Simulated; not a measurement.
# Au3Ga3Mg3, a composed functional: a self-consistent calculation at fixed positions

Program: an electronic-structure code (development build), plane waves with its own PAW datasets. The cell is strained, with displaced atoms. It was generated, and needn't be a real material.

## Input

Lengths are in Å, energies in eV and positions fractional. Keys for the starting density, mixing and convergence are left out.

```yaml
crystal:
  lattice:
    - [7.378866, 0.014499, -0.005433]
    - [-3.676877, 6.339114, 0.021573]
    - [-0.002488, 0.00997, 3.405735]
  atoms:
    - { symbol: Au, position: [0.999693, 0.022517, 0.996864] }
    - { symbol: Au, position: [0.33976, 0.672541, 0.507266] }
    - { symbol: Au, position: [0.663449, 0.321748, 0.5282] }
    - { symbol: Ga, position: [0.293099, 0.00572, 0.466281] }
    - { symbol: Ga, position: [0.717026, 0.691685, 0.486162] }
    - { symbol: Ga, position: [0.02782, 0.308182, 0.469056] }
    - { symbol: Mg, position: [0.619024, 0.995443, 0.993344] }
    - { symbol: Mg, position: [0.389702, 0.398443, 0.034165] }
    - { symbol: Mg, position: [0.981663, 0.582864, 0.97978] }
kpoints:
  mp_grid: { grid: [3, 3, 5], shift: [0.0, 0.0, 0.5] }
magnetization:
  spin_polarized: false
scf:
  occupations: { method: fermi_dirac }
  lower_state_search: "off"
hamiltonian:
  pseudopotentials: { kind: paw }
  xc: { exchange: { b88: 0.67, pbe: 0.33 }, correlation: lyp }
basis:
  ecutwfc: 420
```

## Result

- Free energy: -56637.7414 eV per cell, -6293.0824 eV per atom (its zero depends on the PAW datasets)
- Energy extrapolated to zero smearing: -56637.6987 eV per cell
- Valence electrons: 126
- k-points at the start of the run: 23
- Spin: not polarised

Electrons near each atom are the smooth valence density's integral over a sphere (radii in Å: Au 1.40, Ga 1.40, Mg 1.40). The spheres may overlap, only waves up to 11 Å⁻¹ are summed, and the values aren't ionic charges.

| Atom | Electrons |
|---|---|
| Au 1 | 17.98 |
| Au 2 | 18.06 |
| Au 3 | 18.09 |
| Ga 4 | 12.08 |
| Ga 5 | 12.10 |
| Ga 6 | 12.23 |
| Mg 7 | 9.04 |
| Mg 8 | 9.03 |
| Mg 9 | 9.01 |

Long-wave Fourier components of the smooth valence density, as its integral over the cell times exp(-iG·r), in electrons:

| h k l | d, Å | Re | Im |
|---|---|---|---|
| 1 0 0 | 6.390 | 0.56 | -0.24 |
| 1 -1 0 | 6.368 | 1.10 | 2.63 |
| 0 1 0 | 6.346 | -1.22 | -3.72 |
| 2 -1 0 | 3.689 | 20.5 | 7.69 |
| 1 1 0 | 3.677 | 13.1 | -9.74 |
| 1 -2 0 | 3.664 | 16.1 | -4.39 |
| 0 0 1 | 3.406 | -19.3 | -1.95 |
| 2 0 0 | 3.195 | 2.42 | -0.31 |
| 2 -2 0 | 3.184 | 1.88 | 2.42 |
| 0 2 0 | 3.173 | 5.69 | -3.54 |
| 1 -1 -1 | 3.009 | 13.4 | 7.37 |
| 0 1 1 | 3.008 | 14.2 | -3.07 |
| 1 0 1 | 3.008 | 11.9 | 2.16 |
| 1 0 -1 | 3.003 | 19.9 | 2.86 |

This state isn't known to be the ground state.
